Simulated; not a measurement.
# Ba2Sb2Ag2, PBE with spin-orbit coupling: a self-consistent calculation at fixed positions

Program: an electronic-structure code (development build), plane waves with its own PAW datasets. The cell is a known structure type with other elements put in, at an estimated volume. It was generated, and needn't be a real material.

## Input

Lengths are in Å, energies in eV and positions fractional. Keys for the starting density, mixing and convergence are left out.

```yaml
crystal:
  lattice:
    - [2.329723, 4.035199, 0.0]
    - [-2.329723, 4.035199, 0.0]
    - [0.0, 0.0, 9.148932]
  atoms:
    - { symbol: Ba, position: [0.0, 0.0, 0.0] }
    - { symbol: Ba, position: [0.0, 0.0, 0.5] }
    - { symbol: Sb, position: [0.3333, 0.3334, 0.25] }
    - { symbol: Sb, position: [0.6666, 0.6667, 0.75] }
    - { symbol: Ag, position: [0.3333, 0.3334, 0.75] }
    - { symbol: Ag, position: [0.6666, 0.6667, 0.25] }
kpoints:
  mp_grid: { grid: [5, 5, 2], shift: [0.0, 0.0, 0.5] }
magnetization:
  noncollinear: true
  spin_orbit: true
scf:
  occupations: { method: fermi_dirac }
hamiltonian:
  pseudopotentials: { kind: paw_fr }
  xc: pbe
basis:
  ecutwfc: 420
```

## Result

- Free energy: -40072.5754 eV per cell, -6678.7626 eV per atom (its zero depends on the PAW datasets)
- Energy extrapolated to zero smearing: -40072.5566 eV per cell
- Valence electrons: 88
- k-points at the start of the run: 9
- Spin: spinor wavefunctions, with every site's spin moment under 0.01 μB

Electrons near each atom are the smooth valence density's integral over a sphere (radii in Å: Ba 1.40, Sb 1.40, Ag 1.40). The spheres may overlap, only waves up to 11 Å⁻¹ are summed, and the values aren't ionic charges.

| Atom | Electrons |
|---|---|
| Ba 1 | 7.39 |
| Ba 2 | 7.39 |
| Sb 3 | 13.30 |
| Sb 4 | 13.30 |
| Ag 5 | 18.20 |
| Ag 6 | 18.20 |

Long-wave Fourier components of the smooth valence density, as its integral over the cell times exp(-iG·r), in electrons:

| h k l | d, Å | Re | Im |
|---|---|---|---|
| 0 0 2 | 4.574 | -43.0 | 0.00 |
| 1 1 0 | 4.035 | -15.5 | 0.00 |
| 0 1 0 | 4.035 | -15.5 | 0.01 |
| 1 0 0 | 4.035 | -15.5 | -0.01 |
| 1 1 1 | 3.692 | -6.78 | 0.00 |
| 1 1 -1 | 3.692 | 6.78 | 0.00 |
| 0 1 1 | 3.692 | 6.77 | 0.00 |
| 0 1 -1 | 3.692 | -6.77 | 0.00 |
| 1 0 1 | 3.692 | 6.77 | 0.00 |
| 1 0 -1 | 3.692 | -6.77 | 0.00 |
| 1 1 2 | 3.026 | 28.6 | 0.00 |
| 1 1 -2 | 3.026 | 28.6 | 0.00 |
| 0 1 2 | 3.026 | 28.6 | -0.01 |
| 0 1 -2 | 3.026 | 28.6 | -0.01 |

This state isn't known to be the ground state.
